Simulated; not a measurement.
# Ba4W2O12Fe2, PBE +U: a self-consistent calculation at fixed positions

Program: an electronic-structure code (development build), plane waves with its own PAW datasets. The cell is a slab in vacuum. It was generated, and needn't be a real material.

## Input

Lengths are in Å, energies in eV and positions fractional. Keys for the starting density, mixing and convergence are left out.

```yaml
crystal:
  lattice:
    - [5.745664, 0.0, 0.0]
    - [2.87238, -4.969786, 0.0]
    - [0.0, 0.0, 24.365297]
  atoms:
    - { symbol: Ba, position: [0.446715, 0.457778, 0.120015] }
    - { symbol: Ba, position: [0.773737, 0.808597, 0.314068] }
    - { symbol: Ba, position: [0.789122, 0.797143, 0.020184] }
    - { symbol: Ba, position: [0.139537, 0.125266, 0.214421] }
    - { symbol: W, position: [0.148682, 0.113676, 0.075945], spin: 1.0 }
    - { symbol: W, position: [0.459275, 0.457411, 0.265822], spin: -1.0 }
    - { symbol: O, position: [0.276001, 0.291131, 0.027603] }
    - { symbol: O, position: [0.609037, 0.613868, 0.224664] }
    - { symbol: O, position: [0.434917, 0.964766, 0.11593] }
    - { symbol: O, position: [0.781529, 0.299933, 0.308427] }
    - { symbol: O, position: [0.973731, 0.983096, 0.11765] }
    - { symbol: O, position: [0.295517, 0.319624, 0.310811] }
    - { symbol: O, position: [0.826622, 0.28198, 0.030285] }
    - { symbol: O, position: [0.142977, 0.60481, 0.218854] }
    - { symbol: O, position: [0.979598, 0.439162, 0.120445] }
    - { symbol: O, position: [0.282215, 0.762687, 0.308094] }
    - { symbol: O, position: [0.267737, 0.827914, 0.023977] }
    - { symbol: O, position: [0.634943, 0.133991, 0.219173] }
    - { symbol: Fe, position: [0.794339, 0.796516, 0.171035], spin: 4.0 }
    - { symbol: Fe, position: [0.114411, 0.114928, 0.36102], spin: -4.0 }
kpoints:
  mp_grid: { grid: [4, 4, 1], shift: [0.0, 0.5, 0.0] }
magnetization:
  spin_polarized: true
scf:
  occupations: { method: methfessel_paxton, width: 0.0748 }
hamiltonian:
  pseudopotentials: { kind: paw }
  xc: pbe
  hubbard:
    sites: [{ species: Fe, l: d, u_eff: 4.62 }]
    projectors: all-electron-ortho-atomic
basis:
  ecutwfc: 420
```

## Result

- Free energy: -60346.1271 eV per cell, -3017.3064 eV per atom (its zero depends on the PAW datasets)
- Energy extrapolated to zero smearing: -60346.1268 eV per cell
- Valence electrons: 172
- k-points at the start of the run: 8
- Spin: collinear
- Total spin moment of the cell: about -1.7 μB

Electrons near each atom are the smooth valence density's integral over a sphere (radii in Å: Ba 1.40, W 1.40, O 0.95, Fe 1.40). The spheres may overlap, only waves up to 11 Å⁻¹ are summed, and the values aren't ionic charges. The spin moments are the program's own, from other spheres that don't overlap.

| Atom | Electrons | Spin moment, μB |
|---|---|---|
| Ba 1 | 7.41 | 0.00 |
| Ba 2 | 7.37 | -0.01 |
| Ba 3 | 7.32 | 0.00 |
| Ba 4 | 7.42 | 0.00 |
| W 5 | 14.19 | 0.02 |
| W 6 | 13.92 | -0.01 |
| O 7 | 5.64 | -0.17 |
| O 8 | 5.80 | 0.01 |
| O 9 | 5.90 | 0.01 |
| O 10 | 5.75 | -0.06 |
| O 11 | 5.80 | 0.01 |
| O 12 | 5.75 | -0.04 |
| O 13 | 5.59 | -0.40 |
| O 14 | 5.74 | 0.01 |
| O 15 | 5.74 | 0.02 |
| O 16 | 5.78 | -0.04 |
| O 17 | 5.63 | -0.18 |
| O 18 | 5.75 | 0.03 |
| Fe 19 | 15.29 | 3.39 |
| Fe 20 | 14.90 | -3.48 |

Long-wave Fourier components of the smooth valence density, as its integral over the cell times exp(-iG·r), in electrons:

| h k l | d, Å | Re | Im |
|---|---|---|---|
| 0 0 1 | 24.365 | 51.2 | -122 |
| 0 0 2 | 12.183 | -33.1 | -32.9 |
| 0 0 3 | 8.122 | 19.8 | -6.57 |
| 0 0 4 | 6.091 | 1.72 | -32.6 |
| 1 0 0 | 4.975 | 11.5 | -10.4 |
| 1 1 0 | 4.974 | -0.26 | -11.6 |
| 0 1 0 | 4.970 | 11.8 | -8.00 |
| 1 0 1 | 4.874 | 0.12 | -1.55 |
| 1 0 -1 | 4.874 | 8.81 | 5.21 |
| 1 1 1 | 4.874 | -11.4 | -2.55 |
| 1 1 -1 | 4.874 | -5.87 | 1.72 |
| 0 0 5 | 4.873 | -5.34 | -1.73 |
| 0 1 1 | 4.870 | 1.98 | 0.99 |
| 0 1 -1 | 4.870 | 9.19 | 6.95 |

This state isn't known to be the ground state.
